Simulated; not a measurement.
# Ce8S8, PBE: a self-consistent calculation at fixed positions

Program: an electronic-structure code (development build), plane waves with its own PAW datasets. The cell is strained, with displaced atoms. It was generated, and needn't be a real material.

## Input

Lengths are in Å, energies in eV and positions fractional. Keys for the starting density, mixing and convergence are left out.

```yaml
crystal:
  lattice:
    - [-6.156438, -5.538358, -0.113733]
    - [6.162874, 0.107297, 5.547598]
    - [-6.009293, -0.033411, 5.394018]
  atoms:
    - { symbol: Ce, position: [0.999806, 0.992704, 0.003668] }
    - { symbol: Ce, position: [0.015426, 0.504634, 0.986542] }
    - { symbol: Ce, position: [0.502907, 0.004736, 0.496992] }
    - { symbol: Ce, position: [0.023031, 0.026055, 0.484035] }
    - { symbol: Ce, position: [0.493648, 0.505341, 0.506578] }
    - { symbol: Ce, position: [0.995107, 0.487049, 0.506749] }
    - { symbol: Ce, position: [0.470017, 0.983552, 0.030704] }
    - { symbol: Ce, position: [0.489931, 0.480639, 0.002203] }
    - { symbol: S, position: [0.494463, 0.241708, 0.219704] }
    - { symbol: S, position: [0.48197, 0.729099, 0.272615] }
    - { symbol: S, position: [0.974499, 0.229273, 0.757733] }
    - { symbol: S, position: [0.475222, 0.232215, 0.769319] }
    - { symbol: S, position: [0.972957, 0.73388, 0.747568] }
    - { symbol: S, position: [0.487188, 0.74474, 0.751351] }
    - { symbol: S, position: [0.992979, 0.24967, 0.267336] }
    - { symbol: S, position: [0.993742, 0.724156, 0.251863] }
kpoints:
  mp_grid: { grid: [4, 3, 3], shift: [0.5, 0.0, 0.5] }
magnetization:
  spin_polarized: false
scf:
  occupations: { method: fermi_dirac }
  lower_state_search: "off"
hamiltonian:
  pseudopotentials: { kind: paw }
  xc: pbe
basis:
  ecutwfc: 420
```

## Result

- Free energy: -59851.3706 eV per cell, -3740.7107 eV per atom (its zero depends on the PAW datasets)
- Energy extrapolated to zero smearing: -59850.6749 eV per cell
- Valence electrons: 144
- k-points at the start of the run: 18
- Spin: not polarised

Electrons near each atom are the smooth valence density's integral over a sphere (radii in Å: Ce 1.40, S 1.32). The spheres may overlap, only waves up to 11 Å⁻¹ are summed, and the values aren't ionic charges.

| Atom | Electrons |
|---|---|
| Ce 1 | 9.42 |
| Ce 2 | 9.47 |
| Ce 3 | 9.42 |
| Ce 4 | 9.46 |
| Ce 5 | 9.42 |
| Ce 6 | 9.48 |
| Ce 7 | 9.53 |
| Ce 8 | 9.49 |
| S 9 | 5.63 |
| S 10 | 5.53 |
| S 11 | 5.53 |
| S 12 | 5.57 |
| S 13 | 5.51 |
| S 14 | 5.54 |
| S 15 | 5.58 |
| S 16 | 5.55 |

Long-wave Fourier components of the smooth valence density, as its integral over the cell times exp(-iG·r), in electrons:

| h k l | d, Å | Re | Im |
|---|---|---|---|
| 1 -1 0 | 6.666 | -0.64 | 0.16 |
| 0 1 0 | 6.500 | -0.76 | -1.84 |
| 1 0 1 | 6.491 | -2.15 | -0.46 |
| 0 0 1 | 6.452 | 0.31 | -1.60 |
| 1 -1 1 | 6.083 | 0.05 | -3.87 |
| 0 1 1 | 5.469 | 0.15 | -2.00 |
| 1 0 0 | 5.466 | 0.02 | -4.13 |
| 1 -2 0 | 4.122 | 0.06 | 0.21 |
| 2 -1 1 | 4.116 | -0.22 | 2.84 |
| 0 1 -1 | 4.018 | 0.28 | 2.43 |
| 1 0 2 | 4.015 | -0.17 | 1.90 |
| 1 -1 -1 | 3.892 | 0.40 | -4.16 |
| 1 1 1 | 3.841 | -0.07 | 4.02 |
| 2 -2 1 | 3.651 | 1.93 | -3.02 |

This state isn't known to be the ground state.
